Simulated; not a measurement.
# Cr6Ga2, r2SCAN: a self-consistent calculation at fixed positions

Program: an electronic-structure code (development build), plane waves with its own PAW datasets. The cell is strained, with displaced atoms. It was generated, and needn't be a real material.

## Input

Lengths are in Å, energies in eV and positions fractional. Keys for the starting density, mixing and convergence are left out.

```yaml
crystal:
  lattice:
    - [4.558577, 0.066309, -0.215017]
    - [0.066309, 4.446363, 0.06669]
    - [-0.215017, 0.06669, 4.745306]
  atoms:
    - { symbol: Cr, position: [0.239871, 0.996474, 0.50495] }
    - { symbol: Cr, position: [0.501586, 0.753612, 0.999259] }
    - { symbol: Cr, position: [0.744341, 0.00538, 0.50414] }
    - { symbol: Cr, position: [0.491698, 0.250561, 0.002905] }
    - { symbol: Cr, position: [0.004685, 0.500317, 0.753453] }
    - { symbol: Cr, position: [0.997908, 0.49269, 0.252381] }
    - { symbol: Ga, position: [0.003835, 0.000184, 0.013925] }
    - { symbol: Ga, position: [0.502329, 0.499524, 0.496284] }
kpoints:
  mp_grid: { grid: [4, 4, 4], shift: [0.0, 0.5, 0.0] }
magnetization:
  spin_polarized: false
scf:
  occupations: { method: gaussian, width: 0.2733 }
  lower_state_search: "off"
hamiltonian:
  pseudopotentials: { kind: paw }
  xc: r2scan
basis:
  ecutwfc: 500
```

## Result

- Free energy: -27875.1522 eV per cell, -3484.3940 eV per atom (its zero depends on the PAW datasets)
- Energy extrapolated to zero smearing: -27875.0510 eV per cell
- Valence electrons: 110
- k-points at the start of the run: 32
- Spin: not polarised

Electrons near each atom are the smooth valence density's integral over a sphere (radii in Å: Cr 1.40, Ga 1.40). The spheres may overlap, only waves up to 11 Å⁻¹ are summed, and the values aren't ionic charges.

| Atom | Electrons |
|---|---|
| Cr 1 | 13.93 |
| Cr 2 | 13.96 |
| Cr 3 | 13.92 |
| Cr 4 | 13.98 |
| Cr 5 | 13.84 |
| Cr 6 | 13.87 |
| Ga 7 | 12.84 |
| Ga 8 | 12.82 |

Long-wave Fourier components of the smooth valence density, as its integral over the cell times exp(-iG·r), in electrons:

| h k l | d, Å | Re | Im |
|---|---|---|---|
| 0 0 1 | 4.728 | 0.03 | -0.71 |
| 1 0 0 | 4.543 | 0.36 | -0.77 |
| 0 1 0 | 4.443 | 0.22 | -0.69 |
| 1 0 -1 | 3.439 | -1.64 | -0.35 |
| 0 1 1 | 3.289 | -1.42 | 0.10 |
| 1 1 0 | 3.228 | -0.72 | -0.60 |
| 0 1 -1 | 3.189 | 0.08 | 0.19 |
| 1 0 1 | 3.133 | -0.45 | -1.27 |
| 1 -1 0 | 3.128 | -0.53 | 0.21 |
| 1 1 -1 | 2.721 | -0.99 | 0.80 |
| 1 -1 -1 | 2.718 | 0.65 | 0.96 |
| 1 1 1 | 2.613 | -2.06 | -1.06 |
| 1 -1 1 | 2.511 | 0.36 | -0.94 |
| 0 0 2 | 2.364 | 31.2 | -1.53 |

This state isn't known to be the ground state.
